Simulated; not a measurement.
# Cr6Ge2, r2SCAN +U: a self-consistent calculation at fixed positions

Program: an electronic-structure code (development build), plane waves with its own PAW datasets. The cell is a known structure type with other elements put in, at an estimated volume. It was generated, and needn't be a real material.

## Input

Lengths are in Å, energies in eV and positions fractional. Keys for the starting density, mixing and convergence are left out.

```yaml
crystal:
  lattice:
    - [5.103759, 0.0, 0.0]
    - [0.0, 4.130703, 0.0]
    - [0.0, 0.0, 4.497992]
  atoms:
    - { symbol: Cr, position: [0.0, 0.5, 0.67] }
    - { symbol: Cr, position: [0.5, 0.0, 0.33] }
    - { symbol: Ge, position: [0.0, 0.0, 0.33] }
    - { symbol: Ge, position: [0.5, 0.5, 0.67] }
    - { symbol: Cr, position: [0.25, 0.0, 0.833] }
    - { symbol: Cr, position: [0.75, 0.0, 0.833] }
    - { symbol: Cr, position: [0.75, 0.5, 0.167] }
    - { symbol: Cr, position: [0.25, 0.5, 0.167] }
kpoints:
  mp_grid: { grid: [4, 4, 4], shift: [0.0, 0.0, 0.0] }
magnetization:
  spin_polarized: false
scf:
  occupations: { method: fermi_dirac, width: 0.0496 }
  lower_state_search: "off"
hamiltonian:
  pseudopotentials: { kind: paw }
  xc: r2scan
  hubbard: { projectors: atomic, sites: [{ species: Cr, l: d, u_eff: 5.56 }] }
basis:
  ecutwfc: 500
```

## Result

- Free energy: -28863.9974 eV per cell, -3607.9997 eV per atom (its zero depends on the PAW datasets)
- Energy extrapolated to zero smearing: -28863.9830 eV per cell
- Valence electrons: 112
- k-points at the start of the run: 27
- Spin: not polarised

Electrons near each atom are the smooth valence density's integral over a sphere (radii in Å: Cr 1.40, Ge 1.40). The spheres may overlap, only waves up to 11 Å⁻¹ are summed, and the values aren't ionic charges.

| Atom | Electrons |
|---|---|
| Cr 1 | 13.97 |
| Cr 2 | 13.97 |
| Ge 3 | 13.59 |
| Ge 4 | 13.59 |
| Cr 5 | 13.99 |
| Cr 6 | 13.99 |
| Cr 7 | 13.99 |
| Cr 8 | 13.99 |

Eigenvalues of the Hubbard occupation matrices (for one spin):

- Cr 1 3d: 0.32 0.35 0.81 0.82 0.83
- Cr 2 3d: 0.32 0.35 0.81 0.82 0.83
- Cr 5 3d: 0.44 0.48 0.72 0.77 0.81
- Cr 6 3d: 0.44 0.48 0.72 0.77 0.81
- Cr 7 3d: 0.44 0.48 0.72 0.77 0.81
- Cr 8 3d: 0.44 0.48 0.72 0.77 0.81

Long-wave Fourier components of the smooth valence density, as its integral over the cell times exp(-iG·r), in electrons:

| h k l | d, Å | Re | Im |
|---|---|---|---|
| 0 0 1 | 4.498 | 0.83 | 0.00 |
| 1 0 1 | 3.374 | 0.00 | -0.26 |
| 1 0 -1 | 3.374 | 0.00 | 0.26 |
| 1 1 0 | 3.211 | 0.34 | 0.00 |
| 1 -1 0 | 3.211 | 0.34 | 0.00 |
| 0 1 1 | 3.042 | 0.00 | -0.74 |
| 0 1 -1 | 3.042 | 0.00 | 0.74 |
| 1 1 1 | 2.613 | -0.38 | 0.00 |
| 1 1 -1 | 2.613 | -0.38 | 0.00 |
| 1 -1 1 | 2.613 | -0.38 | 0.00 |
| 1 -1 -1 | 2.613 | -0.38 | 0.00 |
| 2 0 0 | 2.552 | 0.84 | 0.00 |
| 0 0 2 | 2.249 | -31.6 | 0.00 |
| 2 0 1 | 2.220 | -29.4 | 0.00 |

This state isn't known to be the ground state.
